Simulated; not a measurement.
# CuLa, PBEsol: a self-consistent calculation at fixed positions

Program: an electronic-structure code (development build), plane waves with its own PAW datasets. The cell is a known structure type with other elements put in, at an estimated volume. It was generated, and needn't be a real material.

## Input

Lengths are in Å, energies in eV and positions fractional. Keys for the starting density, mixing and convergence are left out.

```yaml
crystal:
  lattice:
    - [3.538785, 0.0, 0.0]
    - [0.0, 3.538785, 0.0]
    - [0.0, 0.0, 3.580755]
  atoms:
    - { symbol: Cu, position: [0.0, 0.0, 0.0] }
    - { symbol: La, position: [0.5, 0.5, 0.5] }
kpoints:
  mp_grid: { grid: [5, 5, 5], shift: [0.0, 0.0, 0.5] }
magnetization:
  spin_polarized: false
scf:
  occupations: { method: gaussian, width: 0.0143 }
  lower_state_search: "off"
hamiltonian:
  pseudopotentials: { kind: paw }
  xc: pbesol
basis:
  ecutwfc: 420
```

## Result

- Free energy: -12750.1707 eV per cell, -6375.0854 eV per atom (its zero depends on the PAW datasets)
- Energy extrapolated to zero smearing: -12750.1703 eV per cell
- Valence electrons: 30
- k-points at the start of the run: 18
- Spin: not polarised

Electrons near each atom are the smooth valence density's integral over a sphere (radii in Å: Cu 1.40, La 1.40). The spheres may overlap, only waves up to 11 Å⁻¹ are summed, and the values aren't ionic charges.

| Atom | Electrons |
|---|---|
| Cu 1 | 18.51 |
| La 2 | 8.37 |

Long-wave Fourier components of the smooth valence density, as the integral over the cell of the density times exp(-iG·r), in electrons:

| h k l | d, Å | Re | Im |
|---|---|---|---|
| 0 0 1 | 3.581 | 10.4 | 0.00 |
| 0 1 0 | 3.539 | 10.5 | 0.00 |
| 1 0 0 | 3.539 | 10.5 | 0.00 |
| 0 1 1 | 2.517 | 16.1 | 0.00 |
| 0 1 -1 | 2.517 | 16.1 | 0.00 |
| 1 0 1 | 2.517 | 16.1 | 0.00 |
| 1 0 -1 | 2.517 | 16.1 | 0.00 |
| 1 1 0 | 2.502 | 16.0 | 0.00 |
| 1 -1 0 | 2.502 | 16.0 | 0.00 |
| 1 1 1 | 2.051 | 9.86 | 0.00 |
| 1 1 -1 | 2.051 | 9.86 | 0.00 |
| 1 -1 1 | 2.051 | 9.86 | 0.00 |
| 1 -1 -1 | 2.051 | 9.86 | 0.00 |
| 0 0 2 | 1.790 | 11.1 | 0.00 |

This state isn't known to be the ground state.
